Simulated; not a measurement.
# SnTl2Cl6, BLYP: a self-consistent calculation at fixed positions

Program: an electronic-structure code (development build), plane waves with its own PAW datasets. The cell is a slab in vacuum. It was generated, and needn't be a real material.

## Input

Lengths are in Å, energies in eV and positions fractional. Keys for the starting density, mixing and convergence are left out.

```yaml
crystal:
  lattice:
    - [7.394334, 0.0, 0.0]
    - [-0.070929, 6.93838, 0.0]
    - [0.0, 0.0, 20.06839468]
  atoms:
    - { symbol: Sn, position: [0.368273, 0.567993, 0.55965733] }
    - { symbol: Tl, position: [0.394309, 0.0785, 0.44757516] }
    - { symbol: Tl, position: [0.904141, 0.600834, 0.43641388] }
    - { symbol: Cl, position: [0.657984, 0.855506, 0.56417161] }
    - { symbol: Cl, position: [0.897859, 0.085475, 0.42453707] }
    - { symbol: Cl, position: [0.143198, 0.369403, 0.56165803] }
    - { symbol: Cl, position: [0.37902, 0.564298, 0.42355157] }
    - { symbol: Cl, position: [0.596035, 0.361567, 0.57644843] }
    - { symbol: Cl, position: [0.115838, 0.842803, 0.57527811] }
kpoints:
  mp_grid: { grid: [3, 3, 1], shift: [0.0, 0.5, 0.0] }
magnetization:
  spin_polarized: false
scf:
  occupations: { method: fermi_dirac }
  lower_state_search: "off"
hamiltonian:
  pseudopotentials: { kind: paw }
  xc: blyp
efield:
  axis: 3
  dipole_correction: true
basis:
  ecutwfc: 420
```

## Result

- Free energy: -35499.0987 eV per cell, -3944.3443 eV per atom (its zero depends on the PAW datasets)
- Energy extrapolated to zero smearing: -35499.0817 eV per cell
- Valence electrons: 82
- k-points at the start of the run: 5
- Spin: not polarised

Electrons near each atom are the smooth valence density's integral over a sphere (radii in Å: Sn 1.40, Tl 1.40, Cl 1.28). The spheres may overlap, only waves up to 11 Å⁻¹ are summed, and the values aren't ionic charges.

| Atom | Electrons |
|---|---|
| Sn 1 | 12.32 |
| Tl 2 | 11.06 |
| Tl 3 | 11.05 |
| Cl 4 | 6.06 |
| Cl 5 | 6.10 |
| Cl 6 | 6.32 |
| Cl 7 | 6.13 |
| Cl 8 | 6.23 |
| Cl 9 | 6.07 |

Long-wave Fourier components of the smooth valence density, as its integral over the cell times exp(-iG·r), in electrons:

| h k l | d, Å | Re | Im |
|---|---|---|---|
| 0 0 1 | 20.068 | -73.8 | 1.28 |
| 0 0 2 | 10.034 | 52.0 | -2.19 |
| 1 0 0 | 7.394 | -7.25 | -10.3 |
| 0 1 0 | 6.938 | -11.2 | 6.40 |
| 1 0 1 | 6.938 | 10.1 | 5.49 |
| 1 0 -1 | 6.938 | 3.60 | 13.7 |
| 0 0 3 | 6.689 | -23.3 | 2.47 |
| 0 1 1 | 6.558 | 8.28 | -9.57 |
| 0 1 -1 | 6.558 | 11.8 | -1.92 |
| 1 0 2 | 5.952 | -11.6 | -0.62 |
| 1 0 -2 | 5.952 | 0.03 | -14.9 |
| 0 1 2 | 5.707 | -3.73 | 11.0 |
| 0 1 -2 | 5.707 | -10.1 | -3.09 |
| 1 -1 0 | 5.086 | 2.88 | 1.93 |

This state isn't known to be the ground state.
